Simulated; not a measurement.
# Mg2B8Os6, r2SCAN: a self-consistent calculation at fixed positions

Program: an electronic-structure code (development build), plane waves with its own PAW datasets. The cell is a slab in vacuum. It was generated, and needn't be a real material.

## Input

Lengths are in Å, energies in eV and positions fractional. Keys for the starting density, mixing and convergence are left out.

```yaml
crystal:
  lattice:
    - [2.84891, 0.0, 0.0]
    - [-0.896672, -9.662193, 0.0]
    - [0.0, 0.0, 14.448145]
  atoms:
    - { symbol: Mg, position: [0.62322, 0.984636, 0.101287] }
    - { symbol: Mg, position: [0.646554, 0.499635, 0.113588] }
    - { symbol: B, position: [0.627564, 0.87729, 0.395081] }
    - { symbol: B, position: [0.137496, 0.389076, 0.244149] }
    - { symbol: B, position: [0.151023, 0.092944, 0.231424] }
    - { symbol: B, position: [0.581824, 0.579476, 0.407043] }
    - { symbol: B, position: [0.723976, 0.754487, 0.214661] }
    - { symbol: B, position: [0.695614, 0.243051, 0.018134] }
    - { symbol: Os, position: [0.088918, 0.738644, 0.111092] }
    - { symbol: Os, position: [0.131462, 0.226763, 0.140919] }
    - { symbol: B, position: [0.176959, 0.727033, 0.39777] }
    - { symbol: B, position: [0.667056, 0.237708, 0.236142] }
    - { symbol: Os, position: [0.66572, 0.371923, 0.355774] }
    - { symbol: Os, position: [0.126048, 0.867288, 0.287572] }
    - { symbol: Os, position: [0.114906, 0.580967, 0.289705] }
    - { symbol: Os, position: [0.603603, 0.083671, 0.356169] }
kpoints:
  mp_grid: { grid: [6, 2, 1], shift: [0.0, 0.0, 0.0] }
magnetization:
  spin_polarized: false
scf:
  occupations: { method: methfessel_paxton, width: 0.0527 }
  lower_state_search: "off"
hamiltonian:
  pseudopotentials: { kind: paw }
  xc: r2scan
basis:
  ecutwfc: 500
```

## Result

- Free energy: -73476.8478 eV per cell, -4592.3030 eV per atom (its zero depends on the PAW datasets)
- Energy extrapolated to zero smearing: -73476.8478 eV per cell
- Valence electrons: 140
- k-points at the start of the run: 8
- Spin: not polarised

Electrons near each atom are the smooth valence density's integral over a sphere (radii in Å: Mg 1.40, B 1.15, Os 1.40). The spheres may overlap, only waves up to 11 Å⁻¹ are summed, and the values aren't ionic charges.

| Atom | Electrons |
|---|---|
| Mg 1 | 9.10 |
| Mg 2 | 9.11 |
| B 3 | 3.13 |
| B 4 | 3.49 |
| B 5 | 3.47 |
| B 6 | 2.86 |
| B 7 | 3.93 |
| B 8 | 2.32 |
| Os 9 | 15.16 |
| Os 10 | 15.90 |
| B 11 | 3.04 |
| B 12 | 3.72 |
| Os 13 | 15.20 |
| Os 14 | 15.75 |
| Os 15 | 15.52 |
| Os 16 | 15.03 |

Long-wave Fourier components of the smooth valence density, as its integral over the cell times exp(-iG·r), in electrons:

| h k l | d, Å | Re | Im |
|---|---|---|---|
| 0 0 1 | 14.448 | 7.44 | -106 |
| 0 1 0 | 9.662 | 0.37 | 1.01 |
| 0 1 1 | 8.032 | 3.28 | 2.75 |
| 0 1 -1 | 8.032 | -0.65 | 2.04 |
| 0 0 2 | 7.224 | -33.8 | -0.41 |
| 0 1 2 | 5.786 | 5.95 | -4.17 |
| 0 1 -2 | 5.786 | -2.34 | -2.34 |
| 0 2 0 | 4.831 | -2.99 | -0.86 |
| 0 0 3 | 4.816 | 15.9 | -22.1 |
| 0 2 1 | 4.582 | -11.0 | -2.63 |
| 0 2 -1 | 4.582 | -11.0 | -4.57 |
| 0 1 3 | 4.310 | -4.92 | -2.50 |
| 0 1 -3 | 4.310 | 5.51 | 2.54 |
| 0 2 2 | 4.016 | -6.84 | 13.3 |

This state isn't known to be the ground state.
